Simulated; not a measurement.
# Yb2Pt, PBE: a self-consistent calculation at fixed positions

Program: an electronic-structure code (development build), plane waves with its own PAW datasets. The cell is a known structure type with other elements put in, at an estimated volume. It was generated, and needn't be a real material.

## Input

Lengths are in Å, energies in eV and positions fractional. Keys for the starting density, mixing and convergence are left out.

```yaml
crystal:
  lattice:
    - [1.87170608, 3.24188846, 0.0]
    - [-1.87170608, 3.24188846, 0.0]
    - [0.0, 0.0, 4.85456117]
  atoms:
    - { symbol: Yb, position: [0.3333, 0.3334, 0.254] }
    - { symbol: Yb, position: [0.6667, 0.6666, 0.746] }
    - { symbol: Pt, position: [0.0, 0.0, 0.0] }
kpoints:
  mp_grid: { grid: [6, 6, 4], shift: [0.0, 0.0, 0.0] }
magnetization:
  spin_polarized: true
scf:
  occupations: { method: fermi_dirac }
hamiltonian:
  pseudopotentials: { kind: paw }
  xc: pbe
basis:
  ecutwfc: 420
```

## Result

- Free energy: -40112.1431 eV per cell, -13370.7144 eV per atom (its zero depends on the PAW datasets)
- Energy extrapolated to zero smearing: -40112.0737 eV per cell
- Valence electrons: 66
- k-points at the start of the run: 47
- Spin: collinear, with every site's spin moment under 0.01 μB

Electrons near each atom are the smooth valence density's integral over a sphere (radii in Å: Yb 1.40, Pt 1.40). The spheres may overlap, only waves up to 11 Å⁻¹ are summed, and the values aren't ionic charges.

| Atom | Electrons |
|---|---|
| Yb 1 | 22.67 |
| Yb 2 | 22.67 |
| Pt 3 | 17.70 |

Long-wave Fourier components of the smooth valence density, as the integral over the cell of the density times exp(-iG·r), in electrons:

| h k l | d, Å | Re | Im |
|---|---|---|---|
| 0 0 1 | 4.855 | 13.8 | 0.00 |
| 0 1 0 | 3.242 | -5.51 | 0.00 |
| 1 0 0 | 3.242 | -5.50 | 0.00 |
| 1 1 0 | 3.242 | -5.50 | 0.00 |
| 0 1 1 | 2.696 | -16.5 | 0.00 |
| 0 1 -1 | 2.696 | 36.7 | 0.00 |
| 1 0 1 | 2.696 | -16.5 | 0.00 |
| 1 0 -1 | 2.696 | 36.7 | 0.00 |
| 1 1 1 | 2.696 | 36.7 | 0.00 |
| 1 1 -1 | 2.696 | -16.5 | 0.00 |
| 0 0 2 | 2.427 | -19.9 | 0.00 |
| 0 1 2 | 1.943 | 18.6 | 0.00 |
| 0 1 -2 | 1.943 | 16.4 | 0.00 |
| 1 0 2 | 1.943 | 18.6 | 0.00 |

This state isn't known to be the ground state.
